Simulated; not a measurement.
# NdO6C3H3, a composed functional: a self-consistent calculation at fixed positions

Program: an electronic-structure code (development build), plane waves with its own PAW datasets. The cell is strained, with displaced atoms. It was generated, and needn't be a real material.

## Input

Lengths are in Å, energies in eV and positions fractional. Keys for the starting density, mixing and convergence are left out.

```yaml
crystal:
  lattice:
    - [5.33641, 3.008058, 1.412219]
    - [-5.413226, 3.172006, 1.342472]
    - [0.103575, -6.181074, 1.379625]
  atoms:
    - { symbol: Nd, position: [0.818791, 0.828591, 0.819847] }
    - { symbol: O, position: [0.222075, 0.22774, 0.489627] }
    - { symbol: O, position: [0.450856, 0.182636, 0.18069] }
    - { symbol: O, position: [0.210583, 0.459728, 0.197261] }
    - { symbol: O, position: [0.927592, 0.526044, 0.918109] }
    - { symbol: O, position: [0.923078, 0.905475, 0.514274] }
    - { symbol: O, position: [0.5531, 0.943635, 0.952997] }
    - { symbol: C, position: [0.185029, 0.643449, 0.177978] }
    - { symbol: C, position: [0.198186, 0.175067, 0.648321] }
    - { symbol: C, position: [0.652175, 0.202401, 0.19917] }
    - { symbol: H, position: [0.422259, 0.939362, 0.413419] }
    - { symbol: H, position: [0.401073, 0.409382, 0.915187] }
    - { symbol: H, position: [0.964024, 0.438466, 0.455812] }
kpoints:
  mp_grid: { grid: [5, 5, 5], shift: [0.5, 0.5, 0.5] }
magnetization:
  spin_polarized: false
scf:
  occupations: { method: fermi_dirac }
  lower_state_search: "off"
hamiltonian:
  pseudopotentials: { kind: paw }
  xc: { exchange: pbe, correlation: lda }
basis:
  ecutwfc: 420
```

## Result

- Free energy: -11670.4142 eV per cell, -897.7242 eV per atom (its zero depends on the PAW datasets)
- Energy extrapolated to zero smearing: -11670.1659 eV per cell
- Valence electrons: 65
- k-points at the start of the run: 63
- Spin: not polarised

Electrons near each atom are the smooth valence density's integral over a sphere (radii in Å: Nd 1.40, O 0.95, C 1.06, H 0.66). The spheres may overlap, only waves up to 11 Å⁻¹ are summed, and the values aren't ionic charges.

| Atom | Electrons |
|---|---|
| Nd 1 | 11.34 |
| O 2 | 6.03 |
| O 3 | 6.16 |
| O 4 | 5.93 |
| O 5 | 5.97 |
| O 6 | 5.97 |
| O 7 | 6.02 |
| C 8 | 5.38 |
| C 9 | 5.72 |
| C 10 | 5.98 |
| H 11 | 0.86 |
| H 12 | 0.99 |
| H 13 | 0.78 |

Long-wave Fourier components of the smooth valence density, as the integral over the cell of the density times exp(-iG·r), in electrons:

| h k l | d, Å | Re | Im |
|---|---|---|---|
| 0 1 -1 | 5.428 | 8.22 | -0.36 |
| 1 -1 0 | 5.373 | 8.32 | 0.06 |
| 1 0 -1 | 5.287 | 7.22 | -0.61 |
| 1 0 0 | 3.785 | 4.80 | -0.97 |
| 0 0 1 | 3.776 | 6.09 | -0.67 |
| 0 1 0 | 3.770 | 5.41 | -1.30 |
| 1 -2 1 | 3.141 | -6.88 | 0.82 |
| 1 -1 1 | 3.125 | -13.6 | 11.2 |
| 1 1 -2 | 3.089 | -7.95 | -1.95 |
| 1 1 -1 | 3.085 | -12.7 | 9.63 |
| 2 -1 -1 | 3.058 | -7.77 | 4.15 |
| 1 -1 -1 | 3.054 | -14.2 | -9.40 |
| 0 2 -2 | 2.714 | 14.7 | -0.11 |
| 0 1 -2 | 2.694 | 14.1 | -0.22 |

This state isn't known to be the ground state. Spin polarisation was switched off, and a magnetic state may lie much lower.
